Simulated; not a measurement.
# O4C2Cl6, PBE: a self-consistent calculation at fixed positions

Program: an electronic-structure code (development build), plane waves with its own PAW datasets. The cell is a known structure type with other elements put in, then strained and with its atoms displaced. It was generated, and needn't be a real material.

## Input

Lengths are in Å, energies in eV and positions fractional. Keys for the starting density, mixing and convergence are left out.

```yaml
crystal:
  lattice:
    - [0.020684, 0.017461, 5.628412]
    - [5.977152, -3.011834, 2.827321]
    - [5.981133, 3.060525, -2.781495]
  atoms:
    - { symbol: O, position: [0.134245, 0.93584, 0.26371] }
    - { symbol: O, position: [0.836456, 0.08656, 0.729116] }
    - { symbol: O, position: [0.274628, 0.311434, 0.894403] }
    - { symbol: O, position: [0.680713, 0.712714, 0.085299] }
    - { symbol: C, position: [0.23192, 0.006486, 0.978398] }
    - { symbol: C, position: [0.669109, 0.047374, 0.967497] }
    - { symbol: Cl, position: [0.751119, 0.531299, 0.500506] }
    - { symbol: Cl, position: [0.22833, 0.504321, 0.507455] }
    - { symbol: Cl, position: [0.334518, 0.985113, 0.629376] }
    - { symbol: Cl, position: [0.664666, 0.00083, 0.398532] }
    - { symbol: Cl, position: [0.189537, 0.612408, 0.966171] }
    - { symbol: Cl, position: [0.841951, 0.351283, 0.024949] }
kpoints:
  mp_grid: { grid: [4, 4, 4], shift: [0.5, 0.0, 0.5] }
magnetization:
  spin_polarized: false
scf:
  occupations: { method: fermi_dirac, width: 0.027 }
  lower_state_search: "off"
hamiltonian:
  pseudopotentials: { kind: paw }
  xc: pbe
basis:
  ecutwfc: 420
```

## Result

- Free energy: -9217.8886 eV per cell, -768.1574 eV per atom (its zero depends on the PAW datasets)
- Energy extrapolated to zero smearing: -9217.8693 eV per cell
- Valence electrons: 74
- k-points at the start of the run: 32
- Spin: not polarised

Electrons near each atom are the smooth valence density's integral over a sphere (radii in Å: O 0.95, C 1.06, Cl 1.28). The spheres may overlap, only waves up to 11 Å⁻¹ are summed, and the values aren't ionic charges.

| Atom | Electrons |
|---|---|
| O 1 | 5.16 |
| O 2 | 5.20 |
| O 3 | 5.21 |
| O 4 | 5.16 |
| C 5 | 2.85 |
| C 6 | 2.82 |
| Cl 7 | 5.87 |
| Cl 8 | 5.88 |
| Cl 9 | 5.88 |
| Cl 10 | 5.88 |
| Cl 11 | 5.87 |
| Cl 12 | 5.89 |

Long-wave Fourier components of the smooth valence density, as its integral over the cell times exp(-iG·r), in electrons:

| h k l | d, Å | Re | Im |
|---|---|---|---|
| 0 1 1 | 5.979 | 6.63 | -2.68 |
| 0 0 1 | 5.444 | 5.38 | 2.90 |
| 0 1 0 | 5.409 | 5.03 | -0.60 |
| 1 1 0 | 5.107 | -2.72 | -0.47 |
| 1 0 -1 | 5.078 | -1.39 | -0.92 |
| 1 0 0 | 4.146 | 2.21 | -0.55 |
| 1 1 -1 | 4.120 | 3.86 | -0.48 |
| 1 1 1 | 3.425 | -4.82 | -1.82 |
| 1 0 -2 | 3.393 | -8.57 | 0.64 |
| 1 2 0 | 3.393 | 7.94 | -2.07 |
| 1 -1 -1 | 3.390 | 7.14 | 3.64 |
| 0 1 2 | 3.347 | -10.5 | 1.24 |
| 0 2 1 | 3.323 | -10.7 | 1.28 |
| 1 2 1 | 3.264 | 1.11 | -0.51 |

This state isn't known to be the ground state.
